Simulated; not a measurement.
# Ge4O8, r2SCAN: a self-consistent calculation at fixed positions

Program: an electronic-structure code (development build), plane waves with its own PAW datasets. The cell is strained, with displaced atoms. It was generated, and needn't be a real material.

## Input

Lengths are in Å, energies in eV and positions fractional. Keys for the starting density, mixing and convergence are left out.

```yaml
crystal:
  lattice:
    - [4.234031, -0.016907, -0.00019]
    - [-0.017031, 4.300072, 2.786611]
    - [0.016784, -4.291766, 2.773851]
  atoms:
    - { symbol: Ge, position: [0.028129, 0.970941, 0.987582] }
    - { symbol: Ge, position: [0.015859, 0.486295, 0.470909] }
    - { symbol: Ge, position: [0.49715, 0.484879, 0.052987] }
    - { symbol: Ge, position: [0.507124, 0.01541, 0.473672] }
    - { symbol: O, position: [0.344301, 0.66907, 0.381216] }
    - { symbol: O, position: [0.292802, 0.196253, 0.878242] }
    - { symbol: O, position: [0.226503, 0.155902, 0.361666] }
    - { symbol: O, position: [0.220648, 0.615699, 0.872228] }
    - { symbol: O, position: [0.712091, 0.85533, 0.156795] }
    - { symbol: O, position: [0.604638, 0.352515, 0.612493] }
    - { symbol: O, position: [0.780802, 0.393028, 0.160498] }
    - { symbol: O, position: [0.8354, 0.808967, 0.608862] }
kpoints:
  mp_grid: { grid: [4, 4, 4], shift: [0.5, 0.0, 0.5] }
magnetization:
  spin_polarized: false
scf:
  occupations: { method: fermi_dirac }
  lower_state_search: "off"
hamiltonian:
  pseudopotentials: { kind: paw }
  xc: r2scan
basis:
  ecutwfc: 500
```

## Result

- Free energy: -21751.3172 eV per cell, -1812.6098 eV per atom (its zero depends on the PAW datasets)
- Energy extrapolated to zero smearing: -21751.3172 eV per cell
- Valence electrons: 104
- k-points at the start of the run: 32
- Spin: not polarised

Electrons near each atom are the smooth valence density's integral over a sphere (radii in Å: Ge 1.40, O 0.95). The spheres may overlap, only waves up to 11 Å⁻¹ are summed, and the values aren't ionic charges.

| Atom | Electrons |
|---|---|
| Ge 1 | 14.35 |
| Ge 2 | 15.15 |
| Ge 3 | 17.30 |
| Ge 4 | 16.36 |
| O 5 | 6.11 |
| O 6 | 6.05 |
| O 7 | 6.11 |
| O 8 | 5.91 |
| O 9 | 6.01 |
| O 10 | 6.00 |
| O 11 | 6.25 |
| O 12 | 5.95 |

Long-wave Fourier components of the smooth valence density, as the integral over the cell of the density times exp(-iG·r), in electrons:

| h k l | d, Å | Re | Im |
|---|---|---|---|
| 0 1 0 | 4.674 | -4.25 | -0.72 |
| 0 0 1 | 4.662 | -2.51 | -9.02 |
| 0 1 -1 | 4.296 | -0.77 | -1.15 |
| 1 0 0 | 4.234 | -4.54 | -4.44 |
| 1 -1 0 | 3.145 | 5.61 | -5.42 |
| 1 0 1 | 3.141 | 5.94 | 1.69 |
| 1 1 0 | 3.131 | -1.40 | 5.46 |
| 1 0 -1 | 3.128 | -1.10 | -6.38 |
| 1 -1 1 | 3.027 | 36.8 | 0.02 |
| 1 1 -1 | 3.004 | 41.1 | -2.19 |
| 0 1 1 | 2.780 | -0.32 | 3.06 |
| 0 2 -1 | 2.549 | 0.97 | 11.4 |
| 0 1 -2 | 2.543 | -0.16 | -6.48 |
| 0 2 0 | 2.337 | 22.0 | 4.95 |

This state isn't known to be the ground state.
